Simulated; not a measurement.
# RuAl15N16, PBEsol +U: a self-consistent calculation at fixed positions

Program: an electronic-structure code (development build), plane waves with its own PAW datasets. The cell is a crystal's, with a point defect. It was generated, and needn't be a real material.

## Input

Lengths are in Å, energies in eV and positions fractional. Keys for the starting density, mixing and convergence are left out.

```yaml
crystal:
  lattice:
    - [-4.40492841, 4.40492841, 4.40492841]
    - [4.40492841, -4.40492841, 4.40492841]
    - [4.40492841, 4.40492841, -4.40492841]
  atoms:
    - { symbol: Ru, position: [0.0, 0.0, 0.0] }
    - { symbol: Al, position: [0.0, 0.25, 0.75] }
    - { symbol: Al, position: [0.0, 0.5, 0.5] }
    - { symbol: Al, position: [0.0, 0.75, 0.25] }
    - { symbol: Al, position: [0.25, 0.0, 0.75] }
    - { symbol: Al, position: [0.25, 0.25, 0.5] }
    - { symbol: Al, position: [0.25, 0.5, 0.25] }
    - { symbol: Al, position: [0.25, 0.75, 0.0] }
    - { symbol: Al, position: [0.5, 0.0, 0.5] }
    - { symbol: Al, position: [0.5, 0.25, 0.25] }
    - { symbol: Al, position: [0.5, 0.5, 0.0] }
    - { symbol: Al, position: [0.5, 0.75, 0.75] }
    - { symbol: Al, position: [0.75, 0.0, 0.25] }
    - { symbol: Al, position: [0.75, 0.25, 0.0] }
    - { symbol: Al, position: [0.75, 0.5, 0.75] }
    - { symbol: Al, position: [0.75, 0.75, 0.5] }
    - { symbol: "N", position: [0.261748406, 0.261748406, 0.261748406] }
    - { symbol: "N", position: [0.25, 0.5, 0.0] }
    - { symbol: "N", position: [0.25, 0.75, 0.75] }
    - { symbol: "N", position: [0.25, 0.0, 0.5] }
    - { symbol: "N", position: [0.5, 0.25, 0.0] }
    - { symbol: "N", position: [0.5, 0.5, 0.75] }
    - { symbol: "N", position: [0.5, 0.75, 0.5] }
    - { symbol: "N", position: [0.5, 0.0, 0.25] }
    - { symbol: "N", position: [0.75, 0.25, 0.75] }
    - { symbol: "N", position: [0.75, 0.5, 0.5] }
    - { symbol: "N", position: [0.75, 0.75, 0.25] }
    - { symbol: "N", position: [0.738251594, 0.0, 0.0] }
    - { symbol: "N", position: [0.0, 0.25, 0.5] }
    - { symbol: "N", position: [0.0, 0.5, 0.25] }
    - { symbol: "N", position: [0.0, 0.738251594, 0.0] }
    - { symbol: "N", position: [0.0, 0.0, 0.738251594] }
kpoints:
  mp_grid: { grid: [3, 3, 3], shift: [0.0, 0.0, 0.0] }
magnetization:
  spin_polarized: true
  initial_magnetization: 5.0
scf:
  occupations: { method: gaussian, width: 0.0419 }
hamiltonian:
  pseudopotentials: { kind: paw }
  xc: pbesol
  hubbard:
    projectors: all-electron-ortho-atomic
    sites: [{ species: Ru, l: d, u_eff: 3.76 }]
basis:
  ecutwfc: 420
```

## Result

- Free energy: -19777.0996 eV per cell, -618.0344 eV per atom (its zero depends on the PAW datasets)
- Energy extrapolated to zero smearing: -19777.0996 eV per cell
- Valence electrons: 141
- k-points at the start of the run: 14 (the crystal's symmetry wasn't imposed)
- Spin: collinear
- Total spin moment of the cell: about 1.0 μB

Electrons near each atom are the smooth valence density's integral over a sphere (radii in Å: Ru 1.40, Al 1.40, N 1.02). The spheres may overlap, only waves up to 11 Å⁻¹ are summed, and the values aren't ionic charges. The spin moments are the program's own, from other spheres that don't overlap.

| Atom | Electrons | Spin moment, μB |
|---|---|---|
| Ru 1 | 15.64 | 0.44 |
| Al 2 | 3.39 | 0.00 |
| Al 3 | 3.34 | 0.00 |
| Al 4 | 3.39 | 0.00 |
| Al 5 | 3.39 | 0.00 |
| Al 6 | 3.39 | 0.00 |
| Al 7 | 3.39 | 0.00 |
| Al 8 | 3.39 | 0.00 |
| Al 9 | 3.34 | 0.00 |
| Al 10 | 3.39 | 0.00 |
| Al 11 | 3.34 | 0.00 |
| Al 12 | 3.39 | 0.00 |
| Al 13 | 3.39 | 0.00 |
| Al 14 | 3.39 | 0.00 |
| Al 15 | 3.39 | 0.00 |
| Al 16 | 3.39 | 0.00 |
| N 17 | 5.14 | 0.02 |
| N 18 | 5.12 | 0.00 |
| N 19 | 5.12 | 0.00 |
| N 20 | 5.12 | 0.00 |
| N 21 | 5.12 | 0.00 |
| N 22 | 5.12 | 0.00 |
| N 23 | 5.12 | 0.00 |
| N 24 | 5.12 | 0.00 |
| N 25 | 5.12 | 0.00 |
| N 26 | 5.12 | 0.00 |
| N 27 | 5.12 | 0.00 |
| N 28 | 5.14 | 0.02 |
| N 29 | 5.12 | 0.00 |
| N 30 | 5.12 | 0.00 |
| N 31 | 5.14 | 0.02 |
| N 32 | 5.14 | 0.02 |

Eigenvalues of the Hubbard occupation matrices (spin up; spin down):

- Ru 1 4d: 0.43 0.43 0.90 0.98 0.99; 0.34 0.39 0.39 0.98 0.98

Long-wave Fourier components of the smooth valence density, as its integral over the cell times exp(-iG·r), in electrons:

| h k l | d, Å | Re | Im |
|---|---|---|---|
| 0 0 1 | 6.229 | 11.2 | 0.00 |
| 0 1 0 | 6.229 | 11.2 | 0.00 |
| 0 1 -1 | 6.229 | 11.2 | 0.00 |
| 1 0 0 | 6.229 | 11.2 | 0.00 |
| 1 0 -1 | 6.229 | 11.2 | 0.00 |
| 1 -1 0 | 6.229 | 11.2 | 0.00 |
| 1 1 -1 | 4.405 | 9.72 | 0.00 |
| 1 -1 1 | 4.405 | 9.73 | 0.00 |
| 1 -1 -1 | 4.405 | 9.73 | 0.00 |
| 0 1 1 | 3.597 | 9.60 | 0.54 |
| 0 1 -2 | 3.597 | 9.60 | 0.53 |
| 0 2 -1 | 3.597 | 9.60 | -0.49 |
| 1 0 1 | 3.597 | 9.60 | 0.54 |
| 1 0 -2 | 3.597 | 9.60 | 0.53 |

This state isn't known to be the ground state.
